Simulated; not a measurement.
# Ca2Nb2O6, PBE: a self-consistent calculation at fixed positions

Program: an electronic-structure code (development build), plane waves with its own PAW datasets. The cell is a known structure type with other elements put in, at an estimated volume. It was generated, and needn't be a real material.

## Input

Lengths are in Å, energies in eV and positions fractional. Keys for the starting density, mixing and convergence are left out.

```yaml
crystal:
  lattice:
    - [0.0, 5.549616, 0.0]
    - [5.549616, 0.0, 0.0]
    - [2.774808, 2.774808, -3.928518]
  atoms:
    - { symbol: Ca, position: [0.75, 0.25, 0.5] }
    - { symbol: Ca, position: [0.25, 0.75, 0.5] }
    - { symbol: Nb, position: [0.0, 0.0, 0.0] }
    - { symbol: Nb, position: [0.5, 0.5, 0.0] }
    - { symbol: O, position: [0.735, 0.235, 0.0] }
    - { symbol: O, position: [0.235, 0.265, 0.0] }
    - { symbol: O, position: [0.265, 0.765, 0.0] }
    - { symbol: O, position: [0.765, 0.735, 0.0] }
    - { symbol: O, position: [0.25, 0.25, 0.5] }
    - { symbol: O, position: [0.75, 0.75, 0.5] }
kpoints:
  mp_grid: { grid: [4, 4, 5], shift: [0.5, 0.5, 0.0] }
magnetization:
  spin_polarized: false
scf:
  occupations: { method: gaussian, width: 0.0261 }
  lower_state_search: "off"
hamiltonian:
  pseudopotentials: { kind: paw }
  xc: pbe
basis:
  ecutwfc: 420
```

## Result

- Free energy: -16154.9983 eV per cell, -1615.4998 eV per atom (its zero depends on the PAW datasets)
- Energy extrapolated to zero smearing: -16154.9975 eV per cell
- Valence electrons: 82
- k-points at the start of the run: 26
- Spin: not polarised

Electrons near each atom are the smooth valence density's integral over a sphere (radii in Å: Ca 1.40, Nb 1.40, O 0.95). The spheres may overlap, only waves up to 11 Å⁻¹ are summed, and the values aren't ionic charges.

| Atom | Electrons |
|---|---|
| Ca 1 | 8.35 |
| Ca 2 | 8.35 |
| Nb 3 | 12.47 |
| Nb 4 | 12.47 |
| O 5 | 5.80 |
| O 6 | 5.80 |
| O 7 | 5.80 |
| O 8 | 5.80 |
| O 9 | 5.81 |
| O 10 | 5.81 |

Long-wave Fourier components of the smooth valence density, as the integral over the cell of the density times exp(-iG·r), in electrons:

| h k l | d, Å | Re | Im |
|---|---|---|---|
| 0 0 1 | 3.929 | 13.9 | 0.00 |
| 1 1 1 | 3.924 | 13.7 | 0.00 |
| 1 -1 0 | 3.924 | 13.7 | 0.00 |
| 1 1 0 | 2.776 | 14.1 | 0.00 |
| 1 1 2 | 2.776 | 14.1 | 0.00 |
| 1 -1 1 | 2.776 | 14.1 | 0.00 |
| 1 -1 -1 | 2.776 | 14.1 | 0.00 |
| 0 2 1 | 2.775 | 14.5 | 0.00 |
| 2 0 1 | 2.775 | 14.5 | 0.00 |
| 1 2 1 | 2.367 | 2.80 | 0.00 |
| 1 2 2 | 2.367 | 2.80 | 0.00 |
| 1 -2 0 | 2.367 | -2.80 | 0.00 |
| 1 -2 -1 | 2.367 | -2.80 | 0.00 |
| 2 1 1 | 2.367 | -2.80 | 0.00 |

This state isn't known to be the ground state.
